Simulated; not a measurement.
# LaBi2, PBE0: a self-consistent calculation at fixed positions

Program: an electronic-structure code (development build), plane waves with its own PAW datasets. The cell is a known structure type with other elements put in, then strained and with its atoms displaced. It was generated, and needn't be a real material.

## Input

Lengths are in Å, energies in eV and positions fractional. Keys for the starting density, mixing and convergence are left out.

```yaml
crystal:
  lattice:
    - [1.991775, 3.464172, 0.044664]
    - [-2.001394, 3.469725, 0.043355]
    - [0.002117, 0.08213, 6.554139]
  atoms:
    - { symbol: La, position: [0.995633, 0.985559, 0.996323] }
    - { symbol: Bi, position: [0.331078, 0.332947, 0.242236] }
    - { symbol: Bi, position: [0.67141, 0.673535, 0.753943] }
kpoints:
  mp_grid: { grid: [3, 3, 2], shift: [0, 0, 0] }
magnetization:
  spin_polarized: false
scf:
  occupations: { method: fermi_dirac }
hamiltonian:
  pseudopotentials: { kind: paw }
  xc: pbe0
basis:
  ecutwfc: 420
```

## Result

The hybrid ran on the mesh above. Its free energy and density were then corrected to a 5×5×3 mesh, by adding the change that a PBE run showed between the two meshes.

- Free energy: -31044.6271 eV per cell, -10348.2090 eV per atom (its zero depends on the PAW datasets)
- Valence electrons: 41
- k-points at the start of the run: 10
- Spin: not polarised

Electrons near each atom are the smooth valence density's integral over a sphere (radii in Å: La 1.40, Bi 1.40). The spheres may overlap, only waves up to 11 Å⁻¹ are summed, and the values aren't ionic charges.

| Atom | Electrons |
|---|---|
| La 1 | 8.77 |
| Bi 2 | 13.05 |
| Bi 3 | 13.07 |

Long-wave Fourier components of the smooth valence density, as its integral over the cell times exp(-iG·r), in electrons:

| h k l | d, Å | Re | Im |
|---|---|---|---|
| 0 0 1 | 6.553 | 9.63 | 0.21 |
| 1 1 0 | 3.466 | -4.78 | 0.88 |
| 0 1 0 | 3.464 | -3.71 | 0.64 |
| 1 0 0 | 3.456 | -3.74 | 0.21 |
| 0 0 2 | 3.276 | -12.5 | -0.20 |
| 1 1 1 | 3.096 | 17.5 | 0.37 |
| 0 1 1 | 3.078 | -10.3 | 0.60 |
| 1 0 1 | 3.074 | -10.3 | 0.15 |
| 0 1 -1 | 3.048 | 17.8 | -0.17 |
| 1 0 -1 | 3.040 | 17.7 | -0.26 |
| 1 1 -1 | 3.032 | -9.72 | 0.94 |
| 1 1 2 | 2.412 | 9.71 | 0.36 |
| 0 1 2 | 2.395 | 7.26 | 0.35 |
| 1 0 2 | 2.393 | 7.29 | 0.25 |

This state isn't known to be the ground state.
